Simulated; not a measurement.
# O3Sn2K2, BLYP: a self-consistent calculation at fixed positions

Program: an electronic-structure code (development build), plane waves with its own PAW datasets. The cell is strained, with displaced atoms. It was generated, and needn't be a real material.

## Input

Lengths are in Å, energies in eV and positions fractional. Keys for the starting density, mixing and convergence are left out.

```yaml
crystal:
  lattice:
    - [3.069088, 1.766669, 4.879751]
    - [-3.059432, 1.782528, 4.867932]
    - [0.018562, -3.533375, 4.868102]
  atoms:
    - { symbol: O, position: [0.010059, 0.010095, 0.503472] }
    - { symbol: O, position: [0.488236, 0.01202, 0.007088] }
    - { symbol: O, position: [0.991649, 0.50642, 0.990935] }
    - { symbol: Sn, position: [0.264122, 0.239236, 0.247945] }
    - { symbol: Sn, position: [0.753276, 0.775661, 0.759134] }
    - { symbol: K, position: [0.003989, 0.996248, 0.010796] }
    - { symbol: K, position: [0.506114, 0.493122, 0.484493] }
kpoints:
  mp_grid: { grid: [4, 4, 4], shift: [0.0, 0.5, 0.5] }
magnetization:
  spin_polarized: false
scf:
  occupations: { method: fermi_dirac }
  lower_state_search: "off"
hamiltonian:
  pseudopotentials: { kind: paw }
  xc: blyp
basis:
  ecutwfc: 420
```

## Result

- Free energy: -16879.1685 eV per cell, -2411.3098 eV per atom (its zero depends on the PAW datasets)
- Energy extrapolated to zero smearing: -16879.1685 eV per cell
- Valence electrons: 64
- k-points at the start of the run: 32
- Spin: not polarised

Electrons near each atom are the smooth valence density's integral over a sphere (radii in Å: O 0.95, Sn 1.40, K 1.40). The spheres may overlap, only waves up to 11 Å⁻¹ are summed, and the values aren't ionic charges.

| Atom | Electrons |
|---|---|
| O 1 | 5.65 |
| O 2 | 5.69 |
| O 3 | 5.62 |
| Sn 4 | 12.36 |
| Sn 5 | 12.40 |
| K 6 | 7.83 |
| K 7 | 7.83 |

Long-wave Fourier components of the smooth valence density, as its integral over the cell times exp(-iG·r), in electrons:

| h k l | d, Å | Re | Im |
|---|---|---|---|
| 0 1 0 | 4.995 | 8.00 | -0.79 |
| 1 0 0 | 4.986 | 4.82 | -0.33 |
| 0 0 1 | 4.986 | 6.31 | -0.96 |
| 1 1 1 | 4.872 | -18.9 | -0.22 |
| 1 0 1 | 4.305 | -13.0 | 2.22 |
| 1 1 0 | 4.299 | -12.9 | 1.37 |
| 0 1 1 | 4.279 | -12.9 | 1.76 |
| 0 1 -1 | 3.071 | 22.2 | 0.23 |
| 1 -1 0 | 3.064 | 22.1 | -1.87 |
| 1 0 -1 | 3.058 | 22.1 | -1.39 |
| 2 1 1 | 3.014 | 21.5 | -2.47 |
| 1 2 1 | 3.009 | 21.2 | -0.54 |
| 1 1 2 | 3.007 | 21.2 | -2.94 |
| 1 -1 1 | 2.618 | -14.0 | -1.54 |

This state isn't known to be the ground state.
